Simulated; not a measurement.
# Cs2Y2Cd2Se6, a composed functional: a self-consistent calculation at fixed positions

Program: an electronic-structure code (development build), plane waves with its own PAW datasets. The cell is a slab in vacuum. It was generated, and needn't be a real material.

## Input

Lengths are in Å, energies in eV and positions fractional. Keys for the starting density, mixing and convergence are left out.

```yaml
crystal:
  lattice:
    - [10.944532, 0.0, 0.0]
    - [0.120562, -4.324133, 0.0]
    - [0.0, 0.0, 23.03642653]
  atoms:
    - { symbol: Cs, position: [0.750712, 0.176348, 0.3795192] }
    - { symbol: Cs, position: [0.255999, 0.673172, 0.36898084] }
    - { symbol: "Y", position: [0.012862, 0.699377, 0.54384093] }
    - { symbol: "Y", position: [0.508781, 0.679343, 0.54818073] }
    - { symbol: Cd, position: [0.757577, 0.186446, 0.5724448] }
    - { symbol: Cd, position: [0.263642, 0.184026, 0.51959191] }
    - { symbol: Se, position: [0.976303, 0.228389, 0.63101916] }
    - { symbol: Se, position: [0.458449, 0.207391, 0.46097772] }
    - { symbol: Se, position: [0.053652, 0.170531, 0.46651509] }
    - { symbol: Se, position: [0.558912, 0.214726, 0.62568625] }
    - { symbol: Se, position: [0.765559, 0.697839, 0.50776038] }
    - { symbol: Se, position: [0.265211, 0.709444, 0.58859842] }
kpoints:
  mp_grid: { grid: [2, 4, 1], shift: [0.5, 0.0, 0.0] }
magnetization:
  spin_polarized: false
scf:
  occupations: { method: fermi_dirac }
  lower_state_search: "off"
hamiltonian:
  pseudopotentials: { kind: paw }
  xc:
    exchange: { pbe: { weight: 1.0, kappa: 1.094, mu: 0.1415 } }
    correlation: pbesol
efield:
  axis: 3
  dipole_correction: true
basis:
  ecutwfc: 420
```

## Result

- Free energy: -67859.5598 eV per cell, -5654.9633 eV per atom (its zero depends on the PAW datasets)
- Energy extrapolated to zero smearing: -67859.5062 eV per cell
- Valence electrons: 176
- k-points at the start of the run: 4
- Spin: not polarised

Electrons near each atom are the smooth valence density's integral over a sphere (radii in Å: Cs 1.40, Y 1.40, Cd 1.40, Se 1.40). The spheres may overlap, only waves up to 11 Å⁻¹ are summed, and the values aren't ionic charges.

| Atom | Electrons |
|---|---|
| Cs 1 | 6.67 |
| Cs 2 | 6.68 |
| Y 3 | 8.79 |
| Y 4 | 8.80 |
| Cd 5 | 18.85 |
| Cd 6 | 18.86 |
| Se 7 | 14.89 |
| Se 8 | 15.07 |
| Se 9 | 15.10 |
| Se 10 | 15.05 |
| Se 11 | 15.14 |
| Se 12 | 15.03 |

Long-wave Fourier components of the smooth valence density, as its integral over the cell times exp(-iG·r), in electrons:

| h k l | d, Å | Re | Im |
|---|---|---|---|
| 0 0 1 | 23.036 | -153 | 30.0 |
| 0 0 2 | 11.518 | 96.8 | -47.8 |
| 1 0 0 | 10.940 | -0.45 | -1.44 |
| 1 0 1 | 9.882 | -6.06 | 3.72 |
| 1 0 -1 | 9.882 | 7.37 | 1.73 |
| 1 0 2 | 7.932 | 8.94 | -6.63 |
| 1 0 -2 | 7.932 | -10.5 | -4.91 |
| 0 0 3 | 7.679 | -37.3 | 46.7 |
| 1 0 3 | 6.285 | -8.28 | 8.25 |
| 1 0 -3 | 6.285 | 8.06 | 9.03 |
| 0 0 4 | 5.759 | -0.19 | -29.9 |
| 2 0 0 | 5.470 | -10.6 | 1.17 |
| 2 0 1 | 5.322 | 13.5 | 5.49 |
| 2 0 -1 | 5.322 | 9.64 | -9.43 |

This state isn't known to be the ground state.
